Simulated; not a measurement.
# P3RbCa, r2SCAN: a self-consistent calculation at fixed positions

Program: an electronic-structure code (development build), plane waves with its own PAW datasets. The cell is a known structure type with other elements put in, at an estimated volume. It was generated, and needn't be a real material.

## Input

Lengths are in Å, energies in eV and positions fractional. Keys for the starting density, mixing and convergence are left out.

```yaml
crystal:
  lattice:
    - [4.79621, 0.0, 0.0]
    - [0.0, 4.79621, 0.0]
    - [0.0, 0.0, 4.79621]
  atoms:
    - { symbol: P, position: [0.0, 0.5, 0.5] }
    - { symbol: P, position: [0.5, 0.0, 0.5] }
    - { symbol: P, position: [0.5, 0.5, 0.0] }
    - { symbol: Rb, position: [0.0, 0.0, 0.0] }
    - { symbol: Ca, position: [0.5, 0.5, 0.5] }
kpoints:
  mp_grid: { grid: [4, 4, 4], shift: [0.0, 0.0, 0.0] }
magnetization:
  spin_polarized: false
scf:
  occupations: { method: fermi_dirac }
  lower_state_search: "off"
hamiltonian:
  pseudopotentials: { kind: paw }
  xc: r2scan
basis:
  ecutwfc: 500
```

## Result

- Free energy: -7373.3166 eV per cell, -1474.6633 eV per atom (its zero depends on the PAW datasets)
- Energy extrapolated to zero smearing: -7373.2845 eV per cell
- Valence electrons: 34
- k-points at the start of the run: 10
- Spin: not polarised

Electrons near each atom are the smooth valence density's integral over a sphere (radii in Å: P 1.39, Rb 1.40, Ca 1.40). The spheres may overlap, only waves up to 11 Å⁻¹ are summed, and the values aren't ionic charges.

| Atom | Electrons |
|---|---|
| P 1 | 4.25 |
| P 2 | 4.25 |
| P 3 | 4.25 |
| Rb 4 | 7.53 |
| Ca 5 | 9.52 |

Long-wave Fourier components of the smooth valence density, as its integral over the cell times exp(-iG·r), in electrons:

| h k l | d, Å | Re | Im |
|---|---|---|---|
| 0 0 1 | 4.796 | -4.73 | 0.00 |
| 0 1 0 | 4.796 | -4.73 | 0.00 |
| 1 0 0 | 4.796 | -4.73 | 0.00 |
| 0 1 1 | 3.391 | 8.95 | 0.00 |
| 0 1 -1 | 3.391 | 8.95 | 0.00 |
| 1 0 1 | 3.391 | 8.95 | 0.00 |
| 1 0 -1 | 3.391 | 8.95 | 0.00 |
| 1 1 0 | 3.391 | 8.95 | 0.00 |
| 1 -1 0 | 3.391 | 8.95 | 0.00 |
| 1 1 1 | 2.769 | 2.59 | 0.00 |
| 1 1 -1 | 2.769 | 2.59 | 0.00 |
| 1 -1 1 | 2.769 | 2.59 | 0.00 |
| 1 -1 -1 | 2.769 | 2.59 | 0.00 |
| 0 0 2 | 2.398 | 10.1 | 0.00 |

This state isn't known to be the ground state.
